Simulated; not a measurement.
# MgK2H4, r2SCANh: a self-consistent calculation at fixed positions

Program: an electronic-structure code (development build), plane waves with its own PAW datasets. The cell is strained, with displaced atoms. It was generated, and needn't be a real material.

## Input

Lengths are in Å, energies in eV and positions fractional. Keys for the starting density, mixing and convergence are left out.

```yaml
crystal:
  lattice:
    - [0.03985, 4.103887, -0.064717]
    - [4.21325, 0.03985, 0.054582]
    - [2.034644, 2.18084, -7.092079]
  atoms:
    - { symbol: Mg, position: [0.998338, 0.004905, 0.006619] }
    - { symbol: K, position: [0.344719, 0.354113, 0.29697] }
    - { symbol: K, position: [0.651515, 0.652082, 0.69703] }
    - { symbol: H, position: [0.148612, 0.1522, 0.707661] }
    - { symbol: H, position: [0.839461, 0.836044, 0.299673] }
    - { symbol: H, position: [0.496899, 0.004178, 0.999502] }
    - { symbol: H, position: [0.994548, 0.499704, 0.003973] }
kpoints:
  mp_grid: { grid: [3, 3, 2], shift: [0, 0, 0] }
magnetization:
  spin_polarized: false
scf:
  occupations: { method: gaussian, width: 0.0231 }
hamiltonian:
  pseudopotentials: { kind: paw }
  xc: r2scanh
basis:
  ecutwfc: 500
```

## Result

The hybrid ran on the mesh above. Its free energy and density were then corrected to a 5×5×3 mesh, by adding the change that an r2SCAN run showed between the two meshes.

- Free energy: -5077.2520 eV per cell, -725.3217 eV per atom (its zero depends on the PAW datasets)
- Valence electrons: 32
- k-points at the start of the run: 10
- Spin: not polarised

Electrons near each atom are the smooth valence density's integral over a sphere (radii in Å: Mg 1.40, K 1.40, H 0.66). The spheres may overlap, only waves up to 11 Å⁻¹ are summed, and the values aren't ionic charges.

| Atom | Electrons |
|---|---|
| Mg 1 | 8.84 |
| K 2 | 7.82 |
| K 3 | 7.82 |
| H 4 | 0.62 |
| H 5 | 0.63 |
| H 6 | 0.65 |
| H 7 | 0.65 |

Long-wave Fourier components of the smooth valence density, as its integral over the cell times exp(-iG·r), in electrons:

| h k l | d, Å | Re | Im |
|---|---|---|---|
| 0 0 1 | 7.083 | 5.80 | -0.47 |
| 0 1 0 | 4.066 | 1.54 | -0.09 |
| 0 1 1 | 4.008 | 1.86 | -0.55 |
| 1 0 1 | 3.974 | 1.58 | -0.47 |
| 1 0 0 | 3.907 | 1.88 | 0.05 |
| 0 0 2 | 3.541 | -1.63 | -0.96 |
| 0 1 -1 | 3.185 | 15.6 | -0.46 |
| 1 0 2 | 3.146 | 15.5 | -0.06 |
| 0 1 2 | 3.103 | 15.4 | -0.60 |
| 1 0 -1 | 3.049 | 15.3 | 0.24 |
| 1 1 1 | 2.968 | 17.0 | -0.25 |
| 1 -1 0 | 2.910 | 16.8 | 0.53 |
| 1 1 2 | 2.741 | 2.17 | -0.79 |
| 1 1 0 | 2.733 | 1.65 | -0.19 |

This state isn't known to be the ground state.
